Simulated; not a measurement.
# Al8PrCr4, PBE: a self-consistent calculation at fixed positions

Program: an electronic-structure code (development build), plane waves with its own PAW datasets. The cell is disordered. It was generated, and needn't be a real material.

## Input

Lengths are in Å, energies in eV and positions fractional. Keys for the starting density, mixing and convergence are left out.

```yaml
crystal:
  lattice:
    - [5.773326, -0.113628, 1.40993]
    - [1.645242, 6.269875, 0.651783]
    - [0.289555, -0.670261, 6.077749]
  atoms:
    - { symbol: Al, position: [0.488285, 0.710889, 0.998122] }
    - { symbol: Al, position: [0.022549, 0.110156, 0.747597] }
    - { symbol: Al, position: [0.886229, 0.48683, 0.74148] }
    - { symbol: Al, position: [0.443787, 0.922532, 0.618132] }
    - { symbol: Pr, position: [0.852404, 0.542759, 0.232334] }
    - { symbol: Al, position: [0.654447, 0.293753, 0.604954] }
    - { symbol: Al, position: [0.273948, 0.735643, 0.392983] }
    - { symbol: Al, position: [0.258903, 0.086651, 0.03901] }
    - { symbol: Al, position: [0.783435, 0.868304, 0.766221] }
    - { symbol: Cr, position: [0.548945, 0.314707, 0.036943] }
    - { symbol: Cr, position: [0.298573, 0.286025, 0.462475] }
    - { symbol: Cr, position: [0.905725, 0.984971, 0.320143] }
    - { symbol: Cr, position: [0.189122, 0.665036, 0.806318] }
kpoints:
  mp_grid: { grid: [3, 3, 3], shift: [0.0, 0.5, 0.5] }
magnetization:
  spin_polarized: false
scf:
  occupations: { method: fermi_dirac }
  lower_state_search: "off"
hamiltonian:
  pseudopotentials: { kind: paw }
  xc: pbe
basis:
  ecutwfc: 420
```

## Result

- Free energy: -24736.9486 eV per cell, -1902.8422 eV per atom (its zero depends on the PAW datasets)
- Energy extrapolated to zero smearing: -24736.5432 eV per cell
- Valence electrons: 93
- k-points at the start of the run: 14
- Spin: not polarised

Electrons near each atom are the smooth valence density's integral over a sphere (radii in Å: Al 1.40, Pr 1.40, Cr 1.40). The spheres may overlap, only waves up to 11 Å⁻¹ are summed, and the values aren't ionic charges.

| Atom | Electrons |
|---|---|
| Al 1 | 2.67 |
| Al 2 | 2.59 |
| Al 3 | 2.68 |
| Al 4 | 2.56 |
| Pr 5 | 10.53 |
| Al 6 | 2.41 |
| Al 7 | 2.36 |
| Al 8 | 2.27 |
| Al 9 | 2.61 |
| Cr 10 | 13.27 |
| Cr 11 | 13.27 |
| Cr 12 | 13.19 |
| Cr 13 | 13.42 |

Long-wave Fourier components of the smooth valence density, as its integral over the cell times exp(-iG·r), in electrons:

| h k l | d, Å | Re | Im |
|---|---|---|---|
| 0 1 0 | 6.291 | -8.46 | -7.02 |
| 0 0 1 | 5.856 | -0.49 | -8.52 |
| 1 0 0 | 5.505 | 3.85 | -4.84 |
| 1 1 0 | 4.807 | 7.45 | 21.4 |
| 1 0 1 | 4.763 | 8.02 | 2.78 |
| 0 1 -1 | 4.445 | 0.68 | 9.12 |
| 1 1 1 | 4.146 | 10.1 | 4.75 |
| 0 1 1 | 4.144 | -19.0 | -1.11 |
| 1 -1 0 | 3.695 | 6.68 | -11.3 |
| 1 0 -1 | 3.530 | -24.1 | 11.1 |
| 1 -1 1 | 3.524 | -20.2 | -28.7 |
| 1 1 -1 | 3.396 | 14.3 | -2.55 |
| 0 2 0 | 3.146 | -5.86 | 1.62 |
| 1 2 0 | 3.100 | 13.1 | 7.91 |

This state isn't known to be the ground state.
